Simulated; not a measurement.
# HfHgCl3, PBE0 with spin-orbit coupling: a self-consistent calculation at fixed positions

Program: an electronic-structure code (development build), plane waves with its own PAW datasets. The cell is a known structure type with other elements put in, at an estimated volume. It was generated, and needn't be a real material.

## Input

Lengths are in Å, energies in eV and positions fractional. Keys for the starting density, mixing and convergence are left out.

```yaml
crystal:
  lattice:
    - [5.128146, 0.0, 0.0]
    - [0.0, 5.128146, 0.0]
    - [0.0, 0.0, 5.128146]
  atoms:
    - { symbol: Hf, position: [0.0, 0.0, 0.0] }
    - { symbol: Hg, position: [0.5, 0.5, 0.5] }
    - { symbol: Cl, position: [0.0, 0.5, 0.5] }
    - { symbol: Cl, position: [0.5, 0.0, 0.5] }
    - { symbol: Cl, position: [0.5, 0.5, 0.0] }
kpoints:
  mp_grid: { grid: [2, 2, 2], shift: [0, 0, 0] }
magnetization:
  noncollinear: true
  spin_orbit: true
scf:
  occupations: { method: gaussian, width: 0.0178 }
hamiltonian:
  pseudopotentials: { kind: paw_fr }
  xc: pbe0
basis:
  ecutwfc: 420
```

## Result

The hybrid ran on the mesh above. Its free energy and density were then corrected to a 4×4×4 mesh, by adding the change that a PBE run showed between the two meshes.

- Free energy: -32788.8865 eV per cell, -6557.7773 eV per atom (its zero depends on the PAW datasets)
- Valence electrons: 67
- Spin: spinor wavefunctions, with every site's spin moment under 0.01 μB

Electrons near each atom are the smooth valence density's integral over a sphere (radii in Å: Hf 1.40, Hg 1.40, Cl 1.28). The spheres may overlap, only waves up to 11 Å⁻¹ are summed, and the values aren't ionic charges.

| Atom | Electrons |
|---|---|
| Hf 1 | 23.41 |
| Hg 2 | 18.62 |
| Cl 3 | 6.24 |
| Cl 4 | 6.24 |
| Cl 5 | 6.22 |

Long-wave Fourier components of the smooth valence density, as its integral over the cell times exp(-iG·r), in electrons:

| h k l | d, Å | Re | Im |
|---|---|---|---|
| 0 0 1 | 5.128 | -0.43 | 0.00 |
| 0 1 0 | 5.128 | -0.41 | 0.00 |
| 1 0 0 | 5.128 | -0.41 | 0.00 |
| 0 1 1 | 3.626 | 29.0 | 0.00 |
| 0 1 -1 | 3.626 | 29.0 | 0.00 |
| 1 0 1 | 3.626 | 29.0 | 0.00 |
| 1 0 -1 | 3.626 | 29.0 | 0.00 |
| 1 1 0 | 3.626 | 29.0 | 0.00 |
| 1 -1 0 | 3.626 | 28.9 | 0.00 |
| 1 1 1 | 2.961 | 15.1 | 0.00 |
| 1 1 -1 | 2.961 | 15.1 | 0.00 |
| 1 -1 1 | 2.961 | 15.1 | 0.00 |
| 1 -1 -1 | 2.961 | 15.1 | 0.00 |
| 0 0 2 | 2.564 | 34.3 | 0.00 |

A later search on this cell and these settings reached a state 198 meV per atom lower, so the state above isn't the ground state.
